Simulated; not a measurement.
# NbO3K, PBE +U with spin-orbit coupling: a self-consistent calculation at fixed positions

Program: an electronic-structure code (development build), plane waves with its own PAW datasets. The cell is strained, with displaced atoms. It was generated, and needn't be a real material.

## Input

Lengths are in Å, energies in eV and positions fractional. Keys for the starting density, mixing and convergence are left out.

```yaml
crystal:
  lattice:
    - [4.044467, -0.015794, -0.001546]
    - [-0.015794, 4.024552, -0.001522]
    - [-0.001572, -0.001547, 4.092337]
  atoms:
    - { symbol: Nb, position: [0.468371, 0.499602, 0.469561], spin: 1, spin_axis: [-0.00038, -0.00038, 1.0] }
    - { symbol: O, position: [0.505722, 0.496131, 0.032656] }
    - { symbol: K, position: [0.030865, 0.998144, 0.016379] }
    - { symbol: O, position: [0.514098, 0.001598, 0.527129] }
    - { symbol: O, position: [0.971013, 0.499734, 0.530964] }
kpoints:
  mp_grid: { grid: [5, 5, 5], shift: [0.0, 0.0, 0.5] }
magnetization:
  noncollinear: true
  spin_orbit: true
scf:
  occupations: { method: fermi_dirac }
hamiltonian:
  pseudopotentials: { kind: paw_fr }
  xc: pbe
  hubbard:
    projectors: all-electron-ortho-atomic
    sites: [{ species: Nb, l: d, u: 4.62, j: 0.51 }]
basis:
  ecutwfc: 420
```

## Result

- Free energy: -7793.9137 eV per cell, -1558.7827 eV per atom (its zero depends on the PAW datasets)
- Energy extrapolated to zero smearing: -7793.9137 eV per cell
- Valence electrons: 40
- k-points at the start of the run: 125
- Spin: spinor wavefunctions, with every site's spin moment under 0.01 μB

Electrons near each atom are the smooth valence density's integral over a sphere (radii in Å: Nb 1.40, O 0.95, K 1.40). The spheres may overlap, only waves up to 11 Å⁻¹ are summed, and the values aren't ionic charges.

| Atom | Electrons |
|---|---|
| Nb 1 | 11.91 |
| O 2 | 5.80 |
| K 3 | 7.92 |
| O 4 | 5.74 |
| O 5 | 5.74 |

Eigenvalues of the Hubbard occupation matrices (spin and orbital together):

- Nb 1 4d: 0.26 0.26 0.28 0.28 0.29 0.29 0.34 0.34 0.35 0.35

Long-wave Fourier components of the smooth valence density, as the integral over the cell of the density times exp(-iG·r), in electrons:

| h k l | d, Å | Re | Im |
|---|---|---|---|
| 0 0 1 | 4.092 | -7.30 | -1.48 |
| 1 0 0 | 4.044 | -7.36 | -1.29 |
| 0 1 0 | 4.024 | -7.33 | -0.14 |
| 1 0 -1 | 2.878 | 7.06 | -2.45 |
| 1 0 1 | 2.876 | 6.01 | 1.01 |
| 0 1 -1 | 2.870 | 6.65 | -1.52 |
| 0 1 1 | 2.868 | 6.62 | 1.56 |
| 1 -1 0 | 2.864 | 6.50 | -0.47 |
| 1 1 0 | 2.842 | 6.48 | -0.04 |
| 1 -1 -1 | 2.346 | 9.72 | 1.86 |
| 1 -1 1 | 2.346 | 9.99 | -4.98 |
| 1 1 -1 | 2.335 | 9.64 | 2.02 |
| 1 1 1 | 2.333 | 9.99 | -4.77 |
| 0 0 2 | 2.046 | 15.3 | -2.72 |

This state isn't known to be the ground state.
